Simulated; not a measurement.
# YF4, a composed functional: a self-consistent calculation at fixed positions

Program: an electronic-structure code (development build), plane waves with its own PAW datasets. The system is an isolated atom, molecule or cluster in a periodic box.

## Input

Lengths are in Å, energies in eV and positions fractional. Keys for the starting density, mixing and convergence are left out.

```yaml
crystal:
  lattice:
    - [14.208287, 0.0, 0.0]
    - [0.0, 13.058963, 0.0]
    - [0.0, 0.0, 14.190628]
  atoms:
    - { symbol: "Y", position: [0.499336118, 0.499423671, 0.504528289] }
    - { symbol: F, position: [0.514927934, 0.613731607, 0.644535492] }
    - { symbol: F, position: [0.355022723, 0.386268393, 0.529189673] }
    - { symbol: F, position: [0.644977277, 0.389221961, 0.492645764] }
    - { symbol: F, position: [0.480413428, 0.603040434, 0.355464508] }
kpoints:
  mp_grid: { grid: [1, 1, 1], shift: [0, 0, 0] }
magnetization:
  spin_polarized: true
scf:
  occupations: { method: fermi_dirac }
hamiltonian:
  pseudopotentials: { kind: paw }
  xc:
    exchange: pbe
    correlation: pbe
    exx: { coeff: 0.466, omega: 0.209 }
basis:
  ecutwfc: 420
```

## Result

- Free energy: -7081.8395 eV per cell, -1416.3679 eV per atom (its zero depends on the PAW datasets)
- Energy extrapolated to zero smearing: -7081.8114 eV per cell
- Valence electrons: 39
- k-points at the start of the run: 1
- Spin: collinear
- Total spin moment of the cell: about 1.0 μB

Electrons near each atom are the smooth valence density's integral over a sphere (radii in Å: Y 1.40, F 0.96). The spheres may overlap, only waves up to 11 Å⁻¹ are summed, and the values aren't ionic charges. The spin moments are the program's own, from other spheres that don't overlap.

| Atom | Electrons | Spin moment, μB |
|---|---|---|
| Y 1 | 8.28 | -0.01 |
| F 2 | 6.66 | 0.01 |
| F 3 | 6.46 | 0.60 |
| F 4 | 6.53 | 0.44 |
| F 5 | 6.65 | 0.01 |

Long-wave Fourier components of the smooth valence density, as its integral over the cell times exp(-iG·r), in electrons:

| h k l | d, Å | Re | Im |
|---|---|---|---|
| 1 0 0 | 14.208 | -32.7 | -0.16 |
| 0 0 1 | 14.191 | -32.4 | 1.22 |
| 0 1 0 | 13.059 | -31.4 | 0.11 |
| 1 0 1 | 10.040 | 26.4 | -0.86 |
| 1 0 -1 | 10.040 | 26.3 | 0.84 |
| 1 1 0 | 9.615 | 26.7 | -3.48 |
| 1 -1 0 | 9.615 | 26.6 | 3.68 |
| 0 1 1 | 9.609 | 26.7 | 2.66 |
| 0 1 -1 | 9.609 | 26.0 | 4.09 |
| 1 1 1 | 7.960 | -21.9 | -1.01 |
| 1 1 -1 | 7.960 | -21.8 | 1.28 |
| 1 -1 1 | 7.960 | -21.6 | 1.98 |
| 1 -1 -1 | 7.960 | -21.8 | -2.09 |
| 2 0 0 | 7.104 | 18.8 | 0.37 |

This state isn't known to be the ground state.
